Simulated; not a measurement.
# ThAs2, r2SCAN: a self-consistent calculation at fixed positions

Program: an electronic-structure code (development build), plane waves with its own PAW datasets. The cell is a known structure type with other elements put in, then strained and with its atoms displaced. It was generated, and needn't be a real material.

## Input

Lengths are in Å, energies in eV and positions fractional. Keys for the starting density, mixing and convergence are left out.

```yaml
crystal:
  lattice:
    - [2.15974, 3.674113, 0.015439]
    - [-2.151271, 3.669223, -0.002926]
    - [0.018383, 0.007231, 4.270124]
  atoms:
    - { symbol: Th, position: [0.984889, 0.001774, 0.00301] }
    - { symbol: As, position: [0.335227, 0.337215, 0.504744] }
    - { symbol: As, position: [0.680045, 0.656962, 0.501895] }
kpoints:
  mp_grid: { grid: [5, 5, 4], shift: [0.0, 0.0, 0.0] }
magnetization:
  spin_polarized: false
scf:
  occupations: { method: tetrahedron }
  lower_state_search: "off"
hamiltonian:
  pseudopotentials: { kind: paw }
  xc: r2scan
basis:
  ecutwfc: 500
```

## Result

- Free energy: -22975.5066 eV per cell, -7658.5022 eV per atom (its zero depends on the PAW datasets)
- Valence electrons: 42
- k-points at the start of the run: 51
- Spin: not polarised

Electrons near each atom are the smooth valence density's integral over a sphere (radii in Å: Th 1.40, As 1.40). The spheres may overlap, only waves up to 11 Å⁻¹ are summed, and the values aren't ionic charges.

| Atom | Electrons |
|---|---|
| Th 1 | 8.50 |
| As 2 | 14.39 |
| As 3 | 14.39 |

Long-wave Fourier components of the smooth valence density, as its integral over the cell times exp(-iG·r), in electrons:

| h k l | d, Å | Re | Im |
|---|---|---|---|
| 0 0 1 | 4.270 | -17.7 | 0.38 |
| 1 0 0 | 3.721 | -5.20 | 1.05 |
| 0 1 0 | 3.714 | -6.75 | -0.29 |
| 1 1 0 | 3.672 | -5.83 | 0.80 |
| 1 0 1 | 2.818 | 12.4 | -0.38 |
| 0 1 -1 | 2.810 | 13.4 | 0.42 |
| 0 1 1 | 2.794 | 13.6 | -0.12 |
| 1 0 -1 | 2.793 | 12.0 | 0.13 |
| 1 1 1 | 2.789 | 12.5 | -0.26 |
| 1 1 -1 | 2.779 | 12.7 | 0.24 |
| 1 -1 0 | 2.155 | 16.9 | -0.87 |
| 0 0 2 | 2.135 | 16.5 | -0.68 |
| 2 1 0 | 2.131 | 16.7 | -0.94 |
| 1 2 0 | 2.127 | 16.7 | -0.07 |

This state isn't known to be the ground state.
